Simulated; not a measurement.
# Ni5Dy, PBE: a self-consistent calculation at fixed positions

Program: an electronic-structure code (development build), plane waves with its own PAW datasets. The cell matches entry 2310321 of the Crystallography Open Database, at 0.978 times its volume per atom.

## Input

Lengths are in Å, energies in eV and positions fractional. Keys for the starting density, mixing and convergence are left out.

```yaml
crystal:
  lattice:
    - [4.83287799, 0.0, 0.0]
    - [-2.416439, 4.18539741, 0.0]
    - [0.0, 0.0, 3.93955489]
  atoms:
    - { symbol: Ni, position: [0.5, 0.0, 0.5], spin: 2.51 }
    - { symbol: Ni, position: [0.5, 0.5, 0.5], spin: 2.51 }
    - { symbol: Ni, position: [0.0, 0.5, 0.5], spin: 2.51 }
    - { symbol: Dy, position: [0.0, 0.0, 0.0], spin: 0.07 }
    - { symbol: Ni, position: [0.3333, 0.6667, 0.0], spin: 2.51 }
    - { symbol: Ni, position: [0.6666, 0.3333, 0.0], spin: 2.51 }
kpoints:
  mp_grid: { grid: [4, 4, 5], shift: [0.0, 0.0, 0.0] }
magnetization:
  spin_polarized: true
scf:
  occupations: { method: tetrahedron }
  lower_state_search: "off"
hamiltonian:
  pseudopotentials: { kind: paw }
  xc: pbe
basis:
  ecutwfc: 420
```

## Result

- Free energy: -39805.6308 eV per cell, -6634.2718 eV per atom (its zero depends on the PAW datasets)
- Valence electrons: 110
- Spin: collinear
- Total spin moment of the cell: about 6.2 μB

Electrons near each atom are the smooth valence density's integral over a sphere (radii in Å: Ni 1.38, Dy 1.40). The spheres may overlap, only waves up to 11 Å⁻¹ are summed, and the values aren't ionic charges. The spin moments are the program's own, from other spheres that don't overlap.

| Atom | Electrons | Spin moment, μB |
|---|---|---|
| Ni 1 | 17.98 | 0.31 |
| Ni 2 | 17.98 | 0.32 |
| Ni 3 | 17.98 | 0.32 |
| Dy 4 | 17.85 | 4.77 |
| Ni 5 | 17.97 | 0.30 |
| Ni 6 | 17.97 | 0.30 |

Long-wave Fourier components of the smooth valence density, as its integral over the cell times exp(-iG·r), in electrons:

| h k l | d, Å | Re | Im |
|---|---|---|---|
| 0 1 0 | 4.185 | -15.6 | 0.00 |
| 1 -1 0 | 4.185 | -15.6 | 0.00 |
| 1 0 0 | 4.185 | -15.6 | 0.00 |
| 0 0 1 | 3.940 | -0.27 | 0.00 |
| 0 1 1 | 2.869 | 12.1 | 0.00 |
| 0 1 -1 | 2.869 | 12.1 | 0.00 |
| 1 0 1 | 2.869 | 12.1 | 0.00 |
| 1 0 -1 | 2.869 | 12.1 | 0.00 |
| 1 -1 1 | 2.869 | 12.1 | 0.00 |
| 1 -1 -1 | 2.869 | 12.1 | 0.00 |
| 1 1 0 | 2.416 | 22.4 | 0.01 |
| 1 -2 0 | 2.416 | 22.4 | 0.01 |
| 2 -1 0 | 2.416 | 22.4 | 0.02 |
| 0 2 0 | 2.093 | 30.6 | 0.00 |

This state isn't known to be the ground state. An open f shell has many self-consistent states, and a run often ends in a higher one.
